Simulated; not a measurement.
# P2Sr3O8, PBE: a self-consistent calculation at fixed positions

Program: an electronic-structure code (development build), plane waves with its own PAW datasets. The cell is strained, with displaced atoms. It was generated, and needn't be a real material.

## Input

Lengths are in Å, energies in eV and positions fractional. Keys for the starting density, mixing and convergence are left out.

```yaml
crystal:
  lattice:
    - [2.050184, -5.07518, -0.033521]
    - [2.008287, -2.183802, -4.647162]
    - [7.418405, -0.038245, 0.042876]
  atoms:
    - { symbol: P, position: [0.596023, 0.581069, 0.243274] }
    - { symbol: P, position: [0.401989, 0.424967, 0.791237] }
    - { symbol: Sr, position: [0.99072, 0.034236, 0.016087] }
    - { symbol: O, position: [0.68989, 0.260612, 0.315473] }
    - { symbol: O, position: [0.740413, 0.717802, 0.307588] }
    - { symbol: O, position: [0.251422, 0.716833, 0.316538] }
    - { symbol: O, position: [0.29187, 0.737438, 0.676413] }
    - { symbol: O, position: [0.772409, 0.288302, 0.659239] }
    - { symbol: O, position: [0.282416, 0.26563, 0.678811] }
    - { symbol: O, position: [0.665564, 0.664626, 0.99824] }
    - { symbol: O, position: [0.326334, 0.392098, 0.001609] }
    - { symbol: Sr, position: [0.822246, 0.794225, 0.608833] }
    - { symbol: Sr, position: [0.210605, 0.161762, 0.372712] }
kpoints:
  mp_grid: { grid: [4, 4, 3], shift: [0.5, 0.0, 0.0] }
magnetization:
  spin_polarized: false
scf:
  occupations: { method: fermi_dirac }
  lower_state_search: "off"
hamiltonian:
  pseudopotentials: { kind: paw }
  xc: pbe
basis:
  ecutwfc: 420
```

## Result

- Free energy: -16697.8331 eV per cell, -1284.4487 eV per atom (its zero depends on the PAW datasets)
- Energy extrapolated to zero smearing: -16697.8331 eV per cell
- Valence electrons: 88
- k-points at the start of the run: 24
- Spin: not polarised

Electrons near each atom are the smooth valence density's integral over a sphere (radii in Å: P 1.39, Sr 1.40, O 0.95). The spheres may overlap, only waves up to 11 Å⁻¹ are summed, and the values aren't ionic charges.

| Atom | Electrons |
|---|---|
| P 1 | 9.02 |
| P 2 | 8.58 |
| Sr 3 | 7.98 |
| O 4 | 5.94 |
| O 5 | 5.83 |
| O 6 | 5.88 |
| O 7 | 5.91 |
| O 8 | 5.69 |
| O 9 | 5.63 |
| O 10 | 5.76 |
| O 11 | 5.99 |
| Sr 12 | 8.05 |
| Sr 13 | 8.07 |

Long-wave Fourier components of the smooth valence density, as the integral over the cell of the density times exp(-iG·r), in electrons:

| h k l | d, Å | Re | Im |
|---|---|---|---|
| 0 0 1 | 6.709 | -6.17 | -2.21 |
| 1 1 1 | 4.640 | -3.80 | -0.75 |
| 0 1 0 | 4.639 | -4.92 | 0.66 |
| 1 0 0 | 4.570 | -2.71 | -0.36 |
| 1 1 0 | 4.316 | 6.16 | -0.94 |
| 1 0 1 | 4.295 | 3.22 | 0.51 |
| 0 1 1 | 4.260 | 0.67 | -1.90 |
| 0 1 -1 | 3.486 | -6.42 | 1.03 |
| 1 1 2 | 3.458 | -0.97 | -0.59 |
| 1 0 -1 | 3.411 | -5.27 | -0.74 |
| 0 0 2 | 3.355 | -6.01 | -1.92 |
| 1 0 2 | 3.086 | 9.12 | -1.27 |
| 1 1 -1 | 3.081 | 7.69 | 0.79 |
| 0 1 2 | 3.041 | 5.43 | -0.41 |

This state isn't known to be the ground state.
